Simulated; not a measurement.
# Pb4Hf2Se6, r2SCAN: a self-consistent calculation at fixed positions

Program: an electronic-structure code (development build), plane waves with its own PAW datasets. The cell is a known structure type with other elements put in, at an estimated volume, with no exact symmetry. It was generated, and needn't be a real material.

## Input

Lengths are in Å, energies in eV and positions fractional. Keys for the starting density, mixing and convergence are left out.

```yaml
crystal:
  lattice:
    - [7.88587718, -0.04010014, -0.13272629]
    - [-0.01908635, 3.86114008, -0.04295648]
    - [-1.50072977, -0.10981888, 10.33405228]
  atoms:
    - { symbol: Pb, position: [0.065976, 0.314573, 0.643079] }
    - { symbol: Pb, position: [0.959041, 0.749412, 0.340976] }
    - { symbol: Pb, position: [0.747265, 0.219024, 0.00053] }
    - { symbol: Pb, position: [0.244188, 0.731791, 0.990652] }
    - { symbol: Hf, position: [0.410114, 0.264223, 0.343372] }
    - { symbol: Hf, position: [0.575454, 0.73652, 0.651898] }
    - { symbol: Se, position: [0.119462, 0.153655, 0.19111] }
    - { symbol: Se, position: [0.882219, 0.749577, 0.832162] }
    - { symbol: Se, position: [0.475908, 0.314212, 0.787377] }
    - { symbol: Se, position: [0.564954, 0.749634, 0.210487] }
    - { symbol: Se, position: [0.685245, 0.285959, 0.507102] }
    - { symbol: Se, position: [0.300739, 0.742343, 0.504124] }
kpoints:
  mp_grid: { grid: [3, 5, 2], shift: [0.0, 0.5, 0.0] }
magnetization:
  spin_polarized: false
scf:
  occupations: { method: fermi_dirac }
  lower_state_search: "off"
hamiltonian:
  pseudopotentials: { kind: paw }
  xc: r2scan
basis:
  ecutwfc: 500
```

## Result

- Free energy: -112026.4389 eV per cell, -9335.5366 eV per atom (its zero depends on the PAW datasets)
- Energy extrapolated to zero smearing: -112026.3288 eV per cell
- Valence electrons: 204
- k-points at the start of the run: 16
- Spin: not polarised

Electrons near each atom are the smooth valence density's integral over a sphere (radii in Å: Pb 1.40, Hf 1.40, Se 1.40). The spheres may overlap, only waves up to 11 Å⁻¹ are summed, and the values aren't ionic charges.

| Atom | Electrons |
|---|---|
| Pb 1 | 11.87 |
| Pb 2 | 11.96 |
| Pb 3 | 11.89 |
| Pb 4 | 11.87 |
| Hf 5 | 23.91 |
| Hf 6 | 24.12 |
| Se 7 | 15.16 |
| Se 8 | 15.06 |
| Se 9 | 15.28 |
| Se 10 | 15.07 |
| Se 11 | 15.32 |
| Se 12 | 15.33 |

Long-wave Fourier components of the smooth valence density, as its integral over the cell times exp(-iG·r), in electrons:

| h k l | d, Å | Re | Im |
|---|---|---|---|
| 0 0 1 | 10.305 | -27.5 | -0.28 |
| 1 0 0 | 7.784 | -35.3 | -0.62 |
| 1 0 -1 | 6.755 | 45.7 | 8.39 |
| 1 0 1 | 5.781 | 0.72 | 1.05 |
| 0 0 2 | 5.153 | -15.4 | 0.33 |
| 1 0 -2 | 4.654 | 3.62 | -3.85 |
| 1 0 2 | 4.011 | 12.2 | 3.47 |
| 2 0 0 | 3.892 | 20.0 | -8.56 |
| 0 1 0 | 3.860 | -7.74 | 4.39 |
| 2 0 -1 | 3.851 | -16.4 | -0.76 |
| 0 1 -1 | 3.642 | 25.0 | 16.3 |
| 0 1 1 | 3.588 | -6.05 | -11.5 |
| 1 -1 0 | 3.477 | 16.9 | -4.86 |
| 2 0 1 | 3.462 | -10.3 | 4.75 |

This state isn't known to be the ground state.
